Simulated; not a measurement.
# Te2RuLi6, PBE: a self-consistent calculation at fixed positions

Program: an electronic-structure code (development build), plane waves with its own PAW datasets. The cell is a known structure type with other elements put in, at an estimated volume. It was generated, and needn't be a real material.

## Input

Lengths are in Å, energies in eV and positions fractional. Keys for the starting density, mixing and convergence are left out.

```yaml
crystal:
  lattice:
    - [6.973617, 0.0, 0.0]
    - [-3.486809, 6.039334, 0.0]
    - [0.0, 0.0, 3.532982]
  atoms:
    - { symbol: Te, position: [0.3333, 0.6667, 0.0] }
    - { symbol: Te, position: [0.6667, 0.3333, 0.0] }
    - { symbol: Ru, position: [0.0, 0.0, 0.5] }
    - { symbol: Li, position: [0.6126, 0.0, 0.5] }
    - { symbol: Li, position: [0.3874, 0.3874, 0.5] }
    - { symbol: Li, position: [0.0, 0.6126, 0.5] }
    - { symbol: Li, position: [0.2386, 0.0, 0.0] }
    - { symbol: Li, position: [0.7614, 0.7614, 0.0] }
    - { symbol: Li, position: [0.0, 0.2386, 0.0] }
kpoints:
  mp_grid: { grid: [3, 3, 5], shift: [0.0, 0.0, 0.5] }
magnetization:
  spin_polarized: false
scf:
  occupations: { method: fermi_dirac }
  lower_state_search: "off"
hamiltonian:
  pseudopotentials: { kind: paw }
  xc: pbe
basis:
  ecutwfc: 420
```

## Result

- Free energy: -21068.2592 eV per cell, -2340.9177 eV per atom (its zero depends on the PAW datasets)
- Energy extrapolated to zero smearing: -21068.1290 eV per cell
- Valence electrons: 66
- k-points at the start of the run: 12
- Spin: not polarised

Electrons near each atom are the smooth valence density's integral over a sphere (radii in Å: Te 1.40, Ru 1.40, Li 1.40). The spheres may overlap, only waves up to 11 Å⁻¹ are summed, and the values aren't ionic charges.

| Atom | Electrons |
|---|---|
| Te 1 | 14.23 |
| Te 2 | 14.23 |
| Ru 3 | 15.09 |
| Li 4 | 2.80 |
| Li 5 | 2.80 |
| Li 6 | 2.80 |
| Li 7 | 3.08 |
| Li 8 | 3.08 |
| Li 9 | 3.08 |

Long-wave Fourier components of the smooth valence density, as its integral over the cell times exp(-iG·r), in electrons:

| h k l | d, Å | Re | Im |
|---|---|---|---|
| 1 0 0 | 6.039 | 1.95 | 0.00 |
| 0 1 0 | 6.039 | 1.95 | 0.00 |
| 1 -1 0 | 6.039 | 1.94 | 0.00 |
| 0 0 1 | 3.533 | 10.5 | 0.00 |
| 1 1 0 | 3.487 | 27.8 | 0.88 |
| 2 -1 0 | 3.487 | 27.8 | -0.88 |
| 1 -2 0 | 3.487 | 27.8 | 0.88 |
| 0 1 1 | 3.050 | -16.3 | 0.00 |
| 0 1 -1 | 3.050 | -16.3 | 0.00 |
| 1 0 1 | 3.050 | -16.3 | 0.00 |
| 1 0 -1 | 3.050 | -16.3 | 0.00 |
| 1 -1 1 | 3.050 | -16.3 | 0.00 |
| 1 -1 -1 | 3.050 | -16.3 | 0.00 |
| 2 0 0 | 3.020 | 0.87 | 0.00 |

This state isn't known to be the ground state.
